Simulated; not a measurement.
# Cu2F6, r2SCAN: a self-consistent calculation at fixed positions

Program: an electronic-structure code (development build), plane waves with its own PAW datasets. The cell is a known structure type with other elements put in, at an estimated volume. It was generated, and needn't be a real material.

## Input

Lengths are in Å, energies in eV and positions fractional. Keys for the starting density, mixing and convergence are left out.

```yaml
crystal:
  lattice:
    - [0.0, 3.65487089, 3.65487089]
    - [3.65487089, 0.0, 3.65487089]
    - [3.65487089, 3.65487089, 0.0]
  atoms:
    - { symbol: Cu, position: [0.0, 0.0, 0.0], spin: 2.0 }
    - { symbol: Cu, position: [0.5, 0.5, 0.5], spin: 2.0 }
    - { symbol: F, position: [0.75, 0.25, 0.25] }
    - { symbol: F, position: [0.25, 0.75, 0.75] }
    - { symbol: F, position: [0.25, 0.75, 0.25] }
    - { symbol: F, position: [0.75, 0.25, 0.75] }
    - { symbol: F, position: [0.25, 0.25, 0.75] }
    - { symbol: F, position: [0.75, 0.75, 0.25] }
kpoints:
  mp_grid: { grid: [4, 4, 4], shift: [0.0, 0.0, 0.0] }
magnetization:
  spin_polarized: true
scf:
  occupations: { method: fermi_dirac, width: 0.0966 }
hamiltonian:
  pseudopotentials: { kind: paw }
  xc: r2scan
basis:
  ecutwfc: 500
```

## Result

- Free energy: -18116.3929 eV per cell, -2264.5491 eV per atom (its zero depends on the PAW datasets)
- Energy extrapolated to zero smearing: -18116.3927 eV per cell
- Valence electrons: 80
- k-points at the start of the run: 36 (the crystal's symmetry wasn't imposed)
- Spin: collinear
- Total spin moment of the cell: about 0.0 μB

Electrons near each atom are the smooth valence density's integral over a sphere (radii in Å: Cu 1.40, F 0.96). The spheres may overlap, only waves up to 11 Å⁻¹ are summed, and the values aren't ionic charges. The spin moments are the program's own, from other spheres that don't overlap.

| Atom | Electrons | Spin moment, μB |
|---|---|---|
| Cu 1 | 20.08 | -1.07 |
| Cu 2 | 20.08 | 1.07 |
| F 3 | 6.76 | 0.00 |
| F 4 | 6.76 | 0.00 |
| F 5 | 6.76 | 0.00 |
| F 6 | 6.76 | 0.00 |
| F 7 | 6.76 | 0.00 |
| F 8 | 6.76 | 0.00 |

Long-wave Fourier components of the smooth valence density, as its integral over the cell times exp(-iG·r), in electrons:

| h k l | d, Å | Re | Im |
|---|---|---|---|
| 1 1 0 | 3.655 | 42.3 | 0.00 |
| 0 1 1 | 3.655 | 42.3 | 0.00 |
| 1 0 1 | 3.655 | 42.3 | 0.00 |
| 1 -1 0 | 2.584 | 16.4 | 0.00 |
| 0 1 -1 | 2.584 | 16.4 | 0.00 |
| 1 0 -1 | 2.584 | 16.4 | 0.00 |
| 1 2 1 | 2.584 | 16.4 | 0.00 |
| 2 1 1 | 2.584 | 16.4 | 0.00 |
| 1 1 2 | 2.584 | 16.4 | 0.00 |
| 0 2 0 | 2.110 | -1.87 | 0.00 |
| 2 0 0 | 2.110 | -1.87 | 0.00 |
| 2 2 2 | 2.110 | -1.87 | 0.00 |
| 0 0 2 | 2.110 | -1.87 | 0.00 |
| 2 2 0 | 1.827 | 42.5 | 0.00 |

This state isn't known to be the ground state.
